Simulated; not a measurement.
# LaGa4, r2SCANh: a self-consistent calculation at fixed positions

Program: an electronic-structure code (development build), plane waves with its own PAW datasets. The cell is a known structure type with other elements put in, at an estimated volume. It was generated, and needn't be a real material.

## Input

Lengths are in Å, energies in eV and positions fractional. Keys for the starting density, mixing and convergence are left out.

```yaml
crystal:
  lattice:
    - [0.0, 4.474762, 0.0]
    - [4.474762, 0.0, 0.0]
    - [2.237381, 2.237381, -5.398008]
  atoms:
    - { symbol: La, position: [0.0, 0.0, 0.0] }
    - { symbol: Ga, position: [0.75, 0.25, 0.5] }
    - { symbol: Ga, position: [0.25, 0.75, 0.5] }
    - { symbol: Ga, position: [0.38299, 0.38299, 0.23402] }
    - { symbol: Ga, position: [0.61701, 0.61701, 0.76598] }
kpoints:
  mp_grid: { grid: [3, 3, 2], shift: [0, 0, 0] }
magnetization:
  spin_polarized: false
scf:
  occupations: { method: fermi_dirac, width: 0.0106 }
hamiltonian:
  pseudopotentials: { kind: paw }
  xc: r2scanh
basis:
  ecutwfc: 500
```

## Result

The hybrid ran on the mesh above. Its free energy and density were then corrected to a 4×4×4 mesh, by adding the change that an r2SCAN run showed between the two meshes.

- Free energy: -21426.5548 eV per cell, -4285.3110 eV per atom (its zero depends on the PAW datasets)
- Valence electrons: 63
- k-points at the start of the run: 8
- Spin: not polarised

Electrons near each atom are the smooth valence density's integral over a sphere (radii in Å: La 1.40, Ga 1.40). The spheres may overlap, only waves up to 11 Å⁻¹ are summed, and the values aren't ionic charges.

| Atom | Electrons |
|---|---|
| La 1 | 8.02 |
| Ga 2 | 12.03 |
| Ga 3 | 12.03 |
| Ga 4 | 12.15 |
| Ga 5 | 12.15 |

Long-wave Fourier components of the smooth valence density, as its integral over the cell times exp(-iG·r), in electrons:

| h k l | d, Å | Re | Im |
|---|---|---|---|
| 0 0 1 | 5.398 | -12.9 | 0.00 |
| 0 1 0 | 4.134 | -9.61 | 0.00 |
| 0 1 1 | 4.134 | -9.61 | 0.00 |
| 1 0 0 | 4.134 | -9.61 | 0.00 |
| 1 0 1 | 4.134 | -9.61 | 0.00 |
| 1 1 1 | 3.164 | 4.23 | 0.00 |
| 1 -1 0 | 3.164 | 4.28 | 0.00 |
| 0 1 2 | 2.804 | 13.8 | 0.00 |
| 0 1 -1 | 2.804 | 13.8 | 0.00 |
| 1 0 2 | 2.804 | 13.8 | 0.00 |
| 1 0 -1 | 2.804 | 13.8 | 0.00 |
| 1 1 0 | 2.730 | 22.2 | 0.00 |
| 1 1 2 | 2.730 | 22.2 | 0.00 |
| 1 -1 1 | 2.730 | 22.2 | 0.00 |

This state isn't known to be the ground state.
